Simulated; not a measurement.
# F4Cu4O4H4, a composed functional: a self-consistent calculation at fixed positions

Program: an electronic-structure code (development build), plane waves with its own PAW datasets. The cell is strained, with displaced atoms. It was generated, and needn't be a real material.

## Input

Lengths are in Å, energies in eV and positions fractional. Keys for the starting density, mixing and convergence are left out.

```yaml
crystal:
  lattice:
    - [5.429536, 0.056665, 0.014176]
    - [0.068156, 6.316878, 0.07804]
    - [-2.009785, 0.036104, 4.766531]
  atoms:
    - { symbol: F, position: [0.373335, 0.381696, 0.736128] }
    - { symbol: F, position: [0.131589, 0.881916, 0.259894] }
    - { symbol: F, position: [0.623737, 0.615655, 0.26267] }
    - { symbol: F, position: [0.87267, 0.114998, 0.743138] }
    - { symbol: Cu, position: [0.256692, 0.122521, 0.991233] }
    - { symbol: Cu, position: [0.23947, 0.6194, 0.005317] }
    - { symbol: Cu, position: [0.739978, 0.873636, 0.009175] }
    - { symbol: Cu, position: [0.759095, 0.377815, 0.993427] }
    - { symbol: O, position: [0.163584, 0.362626, 0.17987] }
    - { symbol: O, position: [0.340802, 0.865594, 0.821439] }
    - { symbol: O, position: [0.836314, 0.635406, 0.821664] }
    - { symbol: O, position: [0.660414, 0.138475, 0.17931] }
    - { symbol: H, position: [0.208096, 0.371799, 0.385125] }
    - { symbol: H, position: [0.291142, 0.86982, 0.618406] }
    - { symbol: H, position: [0.79271, 0.62767, 0.620693] }
    - { symbol: H, position: [0.708004, 0.13064, 0.38498] }
kpoints:
  mp_grid: { grid: [4, 3, 4], shift: [0.0, 0.0, 0.0] }
magnetization:
  spin_polarized: false
scf:
  occupations: { method: tetrahedron }
  lower_state_search: "off"
hamiltonian:
  pseudopotentials: { kind: paw }
  xc:
    exchange: { pbe: { weight: 1.0, kappa: 1.191, mu: 0.1753 } }
    correlation: lda
basis:
  ecutwfc: 420
```

## Result

- Free energy: -32172.3092 eV per cell, -2010.7693 eV per atom (its zero depends on the PAW datasets)
- Valence electrons: 132
- k-points at the start of the run: 26
- Spin: not polarised

Electrons near each atom are the smooth valence density's integral over a sphere (radii in Å: F 0.96, Cu 1.40, O 0.95, H 0.66). The spheres may overlap, only waves up to 11 Å⁻¹ are summed, and the values aren't ionic charges.

| Atom | Electrons |
|---|---|
| F 1 | 6.70 |
| F 2 | 6.70 |
| F 3 | 6.70 |
| F 4 | 6.70 |
| Cu 5 | 18.75 |
| Cu 6 | 18.73 |
| Cu 7 | 18.71 |
| Cu 8 | 18.75 |
| O 9 | 5.85 |
| O 10 | 5.87 |
| O 11 | 5.88 |
| O 12 | 5.85 |
| H 13 | 0.98 |
| H 14 | 1.03 |
| H 15 | 1.04 |
| H 16 | 0.99 |

Long-wave Fourier components of the smooth valence density, as its integral over the cell times exp(-iG·r), in electrons:

| h k l | d, Å | Re | Im |
|---|---|---|---|
| 0 1 0 | 6.314 | -0.55 | -0.05 |
| 1 0 0 | 5.007 | -0.17 | -0.19 |
| 0 0 1 | 4.771 | 72.3 | 0.08 |
| 1 0 -1 | 4.408 | 0.26 | -0.04 |
| 1 1 0 | 3.980 | 2.19 | -0.41 |
| 1 -1 0 | 3.869 | 3.12 | -0.05 |
| 0 1 1 | 3.852 | 3.11 | 0.15 |
| 0 1 -1 | 3.763 | -3.60 | -0.06 |
| 1 1 -1 | 3.620 | -6.72 | -0.18 |
| 1 -1 -1 | 3.609 | -6.03 | -0.03 |
| 0 2 0 | 3.157 | 1.35 | 0.09 |
| 1 0 1 | 2.934 | 0.66 | 0.31 |
| 1 2 0 | 2.706 | -24.4 | -1.48 |
| 1 1 1 | 2.694 | -5.76 | -0.48 |

This state isn't known to be the ground state.
